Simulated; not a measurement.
# GeCl2, PBE: a self-consistent calculation at fixed positions

Program: an electronic-structure code (development build), plane waves with its own PAW datasets. The cell is a known structure type with other elements put in, then strained and with its atoms displaced. It was generated, and needn't be a real material.

## Input

Lengths are in Å, energies in eV and positions fractional. Keys for the starting density, mixing and convergence are left out.

```yaml
crystal:
  lattice:
    - [1.810348, 3.211578, -0.014426]
    - [-1.801006, 3.206184, -0.008022]
    - [-0.010373, -0.020993, 5.962991]
  atoms:
    - { symbol: Ge, position: [0.009117, 0.070867, 0.028162] }
    - { symbol: Cl, position: [0.321859, 0.301414, 0.238729] }
    - { symbol: Cl, position: [0.364448, 0.37181, 0.75767] }
kpoints:
  mp_grid: { grid: [6, 6, 3], shift: [0.0, 0.5, 0.5] }
magnetization:
  spin_polarized: false
scf:
  occupations: { method: fermi_dirac }
  lower_state_search: "off"
hamiltonian:
  pseudopotentials: { kind: paw }
  xc: pbe
basis:
  ecutwfc: 420
```

## Result

- Free energy: -6454.7631 eV per cell, -2151.5877 eV per atom (its zero depends on the PAW datasets)
- Energy extrapolated to zero smearing: -6454.7630 eV per cell
- Valence electrons: 28
- k-points at the start of the run: 54
- Spin: not polarised

Electrons near each atom are the smooth valence density's integral over a sphere (radii in Å: Ge 1.40, Cl 1.28). The spheres may overlap, only waves up to 11 Å⁻¹ are summed, and the values aren't ionic charges.

| Atom | Electrons |
|---|---|
| Ge 1 | 12.84 |
| Cl 2 | 6.37 |
| Cl 3 | 6.22 |

Long-wave Fourier components of the smooth valence density, as its integral over the cell times exp(-iG·r), in electrons:

| h k l | d, Å | Re | Im |
|---|---|---|---|
| 0 0 1 | 5.963 | 12.8 | -2.05 |
| 1 1 0 | 3.209 | 5.62 | 1.82 |
| 1 0 0 | 3.151 | 5.73 | -6.79 |
| 0 1 0 | 3.143 | 5.13 | -10.5 |
| 0 0 2 | 2.981 | 2.10 | -3.47 |
| 1 1 -1 | 2.834 | 9.63 | -4.58 |
| 1 1 1 | 2.817 | 6.09 | -3.33 |
| 1 0 -1 | 2.794 | 9.44 | 1.43 |
| 0 1 -1 | 2.781 | 9.42 | -1.62 |
| 0 1 1 | 2.780 | 6.58 | -6.91 |
| 1 0 1 | 2.779 | 8.25 | -3.22 |
| 1 1 -2 | 2.192 | 9.31 | -4.42 |
| 1 1 2 | 2.177 | 6.68 | -8.70 |
| 1 0 -2 | 2.173 | 9.59 | 5.27 |

This state isn't known to be the ground state.
